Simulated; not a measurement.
# Te2CrO3, a composed functional: a self-consistent calculation at fixed positions

Program: an electronic-structure code (development build), plane waves with its own PAW datasets. The cell is a known structure type with other elements put in, at an estimated volume. It was generated, and needn't be a real material.

## Input

Lengths are in Å, energies in eV and positions fractional. Keys for the starting density, mixing and convergence are left out.

```yaml
crystal:
  lattice:
    - [0.0, 3.54158852, 0.0]
    - [3.96729897, 0.0, 0.0]
    - [1.98364948, 1.77079426, -6.415632]
  atoms:
    - { symbol: Te, position: [0.355, 0.355, 0.29] }
    - { symbol: Te, position: [0.645, 0.645, 0.71] }
    - { symbol: Cr, position: [0.0, 0.0, 0.0], spin: 3.0 }
    - { symbol: O, position: [0.0, 0.5, 0.0] }
    - { symbol: O, position: [0.16, 0.16, 0.68] }
    - { symbol: O, position: [0.84, 0.84, 0.32] }
kpoints:
  mp_grid: { grid: [3, 3, 2], shift: [0, 0, 0] }
magnetization:
  spin_polarized: true
scf:
  occupations: { method: fermi_dirac }
hamiltonian:
  pseudopotentials: { kind: paw }
  xc: { exchange: pbe, correlation: pbe, exx: { coeff: 0.152 } }
basis:
  ecutwfc: 420
```

## Result

The hybrid ran on the mesh above. Its free energy and density were then corrected to a 5×5×3 mesh, by adding the change that a PBE run showed between the two meshes.

- Free energy: -19036.4078 eV per cell, -3172.7346 eV per atom (its zero depends on the PAW datasets)
- Valence electrons: 64
- k-points at the start of the run: 10
- Spin: collinear
- Total spin moment of the cell: about 3.0 μB

Electrons near each atom are the smooth valence density's integral over a sphere (radii in Å: Te 1.40, Cr 1.40, O 0.95). The spheres may overlap, only waves up to 11 Å⁻¹ are summed, and the values aren't ionic charges. The spin moments are the program's own, from other spheres that don't overlap.

| Atom | Electrons | Spin moment, μB |
|---|---|---|
| Te 1 | 13.71 | -0.12 |
| Te 2 | 13.71 | -0.12 |
| Cr 3 | 13.55 | 2.78 |
| O 4 | 5.65 | 0.06 |
| O 5 | 5.51 | -0.11 |
| O 6 | 5.51 | -0.11 |

Long-wave Fourier components of the smooth valence density, as its integral over the cell times exp(-iG·r), in electrons:

| h k l | d, Å | Re | Im |
|---|---|---|---|
| 0 0 1 | 6.416 | 6.49 | 0.00 |
| 0 1 0 | 3.790 | -2.47 | 0.00 |
| 0 1 1 | 3.790 | -2.46 | 0.00 |
| 1 0 0 | 3.414 | 7.34 | 0.00 |
| 1 0 1 | 3.414 | 7.34 | 0.00 |
| 0 0 2 | 3.208 | -8.77 | 0.00 |
| 0 1 2 | 2.909 | 12.7 | 0.00 |
| 0 1 -1 | 2.909 | 12.7 | 0.00 |
| 1 0 2 | 2.728 | 20.3 | 0.00 |
| 1 0 -1 | 2.728 | 20.3 | 0.00 |
| 1 1 1 | 2.642 | 29.0 | 0.00 |
| 1 -1 0 | 2.642 | 29.0 | 0.00 |
| 1 1 2 | 2.443 | -2.68 | 0.00 |
| 1 -1 -1 | 2.443 | -2.68 | 0.00 |

This state isn't known to be the ground state.
